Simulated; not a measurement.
# Te4K4Na4, a composed functional: a self-consistent calculation at fixed positions

Program: an electronic-structure code (development build), plane waves with its own PAW datasets. The cell is a slab in vacuum. It was generated, and needn't be a real material.

## Input

Lengths are in Å, energies in eV and positions fractional. Keys for the starting density, mixing and convergence are left out.

```yaml
crystal:
  lattice:
    - [9.142241, 0.0, 0.0]
    - [0.010192, -5.036835, 0.0]
    - [0.0, 0.0, 24.24967565]
  atoms:
    - { symbol: Te, position: [0.896853, 0.269294, 0.39685478] }
    - { symbol: Te, position: [0.395757, 0.758204, 0.37874691] }
    - { symbol: Te, position: [0.613609, 0.279895, 0.56744218] }
    - { symbol: Te, position: [0.126692, 0.773856, 0.54180417] }
    - { symbol: K, position: [0.183541, 0.257953, 0.64363141] }
    - { symbol: K, position: [0.70978, 0.769777, 0.47069865] }
    - { symbol: K, position: [0.334227, 0.248239, 0.48119591] }
    - { symbol: K, position: [0.836321, 0.800102, 0.64947985] }
    - { symbol: Na, position: [0.578492, 0.246728, 0.35052015] }
    - { symbol: Na, position: [0.099664, 0.761583, 0.42114024] }
    - { symbol: Na, position: [0.927508, 0.25099, 0.51289714] }
    - { symbol: Na, position: [0.42896, 0.744302, 0.58837951] }
kpoints:
  mp_grid: { grid: [2, 4, 1], shift: [0.5, 0.0, 0.0] }
magnetization:
  spin_polarized: false
scf:
  occupations: { method: fermi_dirac }
  lower_state_search: "off"
hamiltonian:
  pseudopotentials: { kind: paw }
  xc: { exchange: { pbe: 0.64, rpbe: 0.36 }, correlation: pbe }
efield:
  axis: 3
  dipole_correction: true
basis:
  ecutwfc: 420
```

## Result

- Free energy: -40047.7774 eV per cell, -3337.3148 eV per atom (its zero depends on the PAW datasets)
- Energy extrapolated to zero smearing: -40047.6641 eV per cell
- Valence electrons: 136
- k-points at the start of the run: 4
- Spin: not polarised

Electrons near each atom are the smooth valence density's integral over a sphere (radii in Å: Te 1.40, K 1.40, Na 1.40). The spheres may overlap, only waves up to 11 Å⁻¹ are summed, and the values aren't ionic charges.

| Atom | Electrons |
|---|---|
| Te 1 | 14.13 |
| Te 2 | 14.12 |
| Te 3 | 14.16 |
| Te 4 | 14.19 |
| K 5 | 7.82 |
| K 6 | 7.85 |
| K 7 | 7.86 |
| K 8 | 7.80 |
| Na 9 | 8.21 |
| Na 10 | 8.31 |
| Na 11 | 8.34 |
| Na 12 | 8.29 |

Long-wave Fourier components of the smooth valence density, as its integral over the cell times exp(-iG·r), in electrons:

| h k l | d, Å | Re | Im |
|---|---|---|---|
| 0 0 1 | 24.250 | -112 | -4.60 |
| 0 0 2 | 12.125 | 55.0 | 6.18 |
| 1 0 0 | 9.142 | 0.02 | -1.54 |
| 1 0 1 | 8.555 | -0.71 | 7.00 |
| 1 0 -1 | 8.555 | -3.02 | -3.25 |
| 0 0 3 | 8.083 | 0.60 | -2.01 |
| 1 0 2 | 7.300 | 4.69 | -3.88 |
| 1 0 -2 | 7.300 | 7.96 | -0.78 |
| 0 0 4 | 6.062 | -28.4 | -7.70 |
| 1 0 3 | 6.056 | -9.17 | -8.24 |
| 1 0 -3 | 6.056 | -11.8 | 11.9 |
| 1 0 4 | 5.053 | 10.7 | 19.8 |
| 1 0 -4 | 5.053 | 12.2 | -20.0 |
| 0 1 0 | 5.037 | 1.71 | -0.23 |

This state isn't known to be the ground state.
